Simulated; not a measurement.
# C2H4Cl2F2, PBEsol: a self-consistent calculation at fixed positions

Program: an electronic-structure code (development build), plane waves with its own PAW datasets. The cell is disordered. It was generated, and needn't be a real material.

## Input

Lengths are in Å, energies in eV and positions fractional. Keys for the starting density, mixing and convergence are left out.

```yaml
crystal:
  lattice:
    - [4.929296, 0.652929, -0.705806]
    - [1.160078, 5.895003, -0.705736]
    - [0.272069, 0.455709, 4.740408]
  atoms:
    - { symbol: C, position: [0.269413, 0.410785, 0.464608] }
    - { symbol: C, position: [0.133474, 0.794076, 0.839282] }
    - { symbol: H, position: [0.185878, 0.146601, 0.979864] }
    - { symbol: H, position: [0.913078, 0.481944, 0.129007] }
    - { symbol: H, position: [0.195952, 0.08846, 0.605922] }
    - { symbol: H, position: [0.518153, 0.50625, 0.022232] }
    - { symbol: Cl, position: [0.801241, 0.121716, 0.26649] }
    - { symbol: Cl, position: [0.692786, 0.693593, 0.534681] }
    - { symbol: F, position: [0.557962, 0.84341, 0.029251] }
    - { symbol: F, position: [0.797704, 0.284292, 0.769166] }
kpoints:
  mp_grid: { grid: [4, 3, 4], shift: [0.5, 0.0, 0.0] }
magnetization:
  spin_polarized: false
scf:
  occupations: { method: fermi_dirac, width: 0.0336 }
  lower_state_search: "off"
hamiltonian:
  pseudopotentials: { kind: paw }
  xc: pbesol
basis:
  ecutwfc: 420
```

## Result

- Free energy: -4253.6785 eV per cell, -425.3679 eV per atom (its zero depends on the PAW datasets)
- Energy extrapolated to zero smearing: -4253.6668 eV per cell
- Valence electrons: 40
- k-points at the start of the run: 24
- Spin: not polarised

Electrons near each atom are the smooth valence density's integral over a sphere (radii in Å: C 1.06, H 0.66, Cl 1.28, F 0.96). The spheres may overlap, only waves up to 11 Å⁻¹ are summed, and the values aren't ionic charges.

| Atom | Electrons |
|---|---|
| C 1 | 2.78 |
| C 2 | 2.76 |
| H 3 | 0.32 |
| H 4 | 0.35 |
| H 5 | 0.38 |
| H 6 | 0.33 |
| Cl 7 | 5.89 |
| Cl 8 | 5.87 |
| F 9 | 6.48 |
| F 10 | 6.50 |

Long-wave Fourier components of the smooth valence density, as its integral over the cell times exp(-iG·r), in electrons:

| h k l | d, Å | Re | Im |
|---|---|---|---|
| 0 1 0 | 5.707 | 2.12 | 0.72 |
| 0 0 1 | 4.758 | 1.32 | 2.91 |
| 1 0 0 | 4.726 | -2.19 | 12.2 |
| 1 1 0 | 4.433 | 2.00 | -5.61 |
| 0 1 1 | 3.677 | 6.35 | -0.49 |
| 0 1 -1 | 3.632 | 4.73 | 6.16 |
| 1 0 -1 | 3.479 | -2.39 | -2.21 |
| 1 1 -1 | 3.340 | -3.60 | -6.82 |
| 1 0 1 | 3.240 | -3.65 | 2.57 |
| 1 -1 0 | 3.162 | -3.59 | 8.43 |
| 1 1 1 | 3.154 | 4.55 | 0.78 |
| 1 2 0 | 2.906 | 2.92 | -10.9 |
| 0 2 0 | 2.854 | -8.80 | 3.73 |
| 1 -1 -1 | 2.702 | -10.4 | 6.02 |

This state isn't known to be the ground state.
